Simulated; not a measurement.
# Ba2CaTeO6, a composed functional: a self-consistent calculation at fixed positions

Program: an electronic-structure code (development build), plane waves with its own PAW datasets. The cell is a known structure type with other elements put in, at an estimated volume, with no exact symmetry. It was generated, and needn't be a real material.

## Input

Lengths are in Å, energies in eV and positions fractional. Keys for the starting density, mixing and convergence are left out.

```yaml
crystal:
  lattice:
    - [0.06070443, 4.18307091, 4.1365461]
    - [4.19473324, 0.04578059, 4.15146993]
    - [4.21733643, 4.22059793, 0.02317741]
  atoms:
    - { symbol: Ba, position: [0.222472, 0.23831, 0.229224] }
    - { symbol: Ba, position: [0.791842, 0.766316, 0.704176] }
    - { symbol: Ca, position: [0.99342, 0.95936, 0.038759] }
    - { symbol: Te, position: [0.512454, 0.519996, 0.47195] }
    - { symbol: O, position: [0.675002, 0.280276, 0.297224] }
    - { symbol: O, position: [0.27672, 0.692597, 0.293622] }
    - { symbol: O, position: [0.284035, 0.742001, 0.736209] }
    - { symbol: O, position: [0.730476, 0.265301, 0.695515] }
    - { symbol: O, position: [0.248011, 0.228941, 0.739222] }
    - { symbol: O, position: [0.706107, 0.7364, 0.295599] }
kpoints:
  mp_grid: { grid: [4, 4, 4], shift: [0.5, 0.5, 0.0] }
magnetization:
  spin_polarized: false
scf:
  occupations: { method: fermi_dirac, width: 0.0223 }
  lower_state_search: "off"
hamiltonian:
  pseudopotentials: { kind: paw }
  xc: { exchange: { rpw86: 0.8, slater: 0.2 }, correlation: pbesol }
basis:
  ecutwfc: 420
```

## Result

- Free energy: -24148.0868 eV per cell, -2414.8087 eV per atom (its zero depends on the PAW datasets)
- Energy extrapolated to zero smearing: -24148.0868 eV per cell
- Valence electrons: 82
- k-points at the start of the run: 32
- Spin: not polarised

Electrons near each atom are the smooth valence density's integral over a sphere (radii in Å: Ba 1.40, Ca 1.40, Te 1.40, O 0.95). The spheres may overlap, only waves up to 11 Å⁻¹ are summed, and the values aren't ionic charges.

| Atom | Electrons |
|---|---|
| Ba 1 | 7.37 |
| Ba 2 | 7.39 |
| Ca 3 | 8.89 |
| Te 4 | 16.40 |
| O 5 | 5.87 |
| O 6 | 5.90 |
| O 7 | 5.69 |
| O 8 | 5.78 |
| O 9 | 5.62 |
| O 10 | 5.97 |

Long-wave Fourier components of the smooth valence density, as its integral over the cell times exp(-iG·r), in electrons:

| h k l | d, Å | Re | Im |
|---|---|---|---|
| 1 1 1 | 4.856 | -8.75 | -0.04 |
| 0 0 1 | 4.820 | -13.0 | -3.62 |
| 0 1 0 | 4.786 | -7.17 | 3.05 |
| 1 0 0 | 4.763 | -8.56 | 0.38 |
| 1 0 1 | 4.178 | 19.2 | -1.59 |
| 0 1 1 | 4.175 | 18.6 | 2.05 |
| 1 1 0 | 4.132 | 18.1 | -0.53 |
| 1 1 2 | 2.983 | 13.1 | 2.87 |
| 1 2 1 | 2.950 | 11.5 | 2.42 |
| 2 1 1 | 2.941 | 11.8 | -2.68 |
| 0 1 -1 | 2.935 | 12.3 | -3.80 |
| 1 -1 0 | 2.924 | 13.5 | -0.94 |
| 1 0 -1 | 2.924 | 13.0 | -6.73 |
| 1 2 2 | 2.536 | -0.04 | -0.36 |

This state isn't known to be the ground state.
